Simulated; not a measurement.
# S4Pt6Au2, r2SCAN with spin-orbit coupling: a self-consistent calculation at fixed positions

Program: an electronic-structure code (development build), plane waves with its own PAW datasets. The cell is a known structure type with other elements put in, at an estimated volume. It was generated, and needn't be a real material.

## Input

Lengths are in Å, energies in eV and positions fractional. Keys for the starting density, mixing and convergence are left out.

```yaml
crystal:
  lattice:
    - [3.629547, 2.095519, 5.292034]
    - [-3.629547, 2.095519, 5.292034]
    - [0.0, -4.191038, 5.292034]
  atoms:
    - { symbol: S, position: [0.138, 0.138, 0.138] }
    - { symbol: S, position: [0.362, 0.362, 0.362] }
    - { symbol: S, position: [0.862, 0.862, 0.862] }
    - { symbol: S, position: [0.638, 0.638, 0.638] }
    - { symbol: Pt, position: [0.97, 0.53, 0.25] }
    - { symbol: Pt, position: [0.25, 0.97, 0.53] }
    - { symbol: Pt, position: [0.53, 0.25, 0.97] }
    - { symbol: Pt, position: [0.03, 0.47, 0.75] }
    - { symbol: Pt, position: [0.75, 0.03, 0.47] }
    - { symbol: Pt, position: [0.47, 0.75, 0.03] }
    - { symbol: Au, position: [0.0, 0.0, 0.0] }
    - { symbol: Au, position: [0.5, 0.5, 0.5] }
kpoints:
  mp_grid: { grid: [3, 3, 3], shift: [0.0, 0.0, 0.0] }
magnetization:
  noncollinear: true
  spin_orbit: true
scf:
  occupations: { method: fermi_dirac, width: 0.0483 }
hamiltonian:
  pseudopotentials: { kind: paw_fr }
  xc: r2scan
basis:
  ecutwfc: 500
```

## Result

- Free energy: -104961.8045 eV per cell, -8746.8170 eV per atom (its zero depends on the PAW datasets)
- Energy extrapolated to zero smearing: -104961.7562 eV per cell
- Valence electrons: 170
- k-points at the start of the run: 6
- Spin: spinor wavefunctions, with every site's spin moment under 0.01 μB

Electrons near each atom are the smooth valence density's integral over a sphere (radii in Å: S 1.32, Pt 1.40, Au 1.40). The spheres may overlap, only waves up to 11 Å⁻¹ are summed, and the values aren't ionic charges.

| Atom | Electrons |
|---|---|
| S 1 | 5.41 |
| S 2 | 5.41 |
| S 3 | 5.41 |
| S 4 | 5.41 |
| Pt 5 | 16.65 |
| Pt 6 | 16.65 |
| Pt 7 | 16.65 |
| Pt 8 | 16.65 |
| Pt 9 | 16.65 |
| Pt 10 | 16.65 |
| Au 11 | 18.17 |
| Au 12 | 18.17 |

Long-wave Fourier components of the smooth valence density, as its integral over the cell times exp(-iG·r), in electrons:

| h k l | d, Å | Re | Im |
|---|---|---|---|
| 0 1 1 | 4.928 | 10.1 | 0.00 |
| 1 1 0 | 4.928 | 10.1 | 0.00 |
| 1 0 1 | 4.928 | 10.1 | 0.00 |
| 0 1 -1 | 3.630 | 7.11 | 0.00 |
| 1 0 -1 | 3.630 | 7.11 | 0.00 |
| 1 -1 0 | 3.630 | 7.11 | 0.00 |
| 1 1 2 | 3.356 | 29.1 | 0.00 |
| 1 2 1 | 3.356 | 29.1 | 0.00 |
| 2 1 1 | 3.356 | 29.1 | 0.00 |
| 0 1 2 | 2.993 | 50.5 | 0.00 |
| 0 2 1 | 2.993 | -50.5 | 0.00 |
| 1 0 2 | 2.993 | -50.5 | 0.00 |
| 1 2 0 | 2.993 | 50.5 | 0.00 |
| 2 0 1 | 2.993 | 50.5 | 0.00 |

This state isn't known to be the ground state.
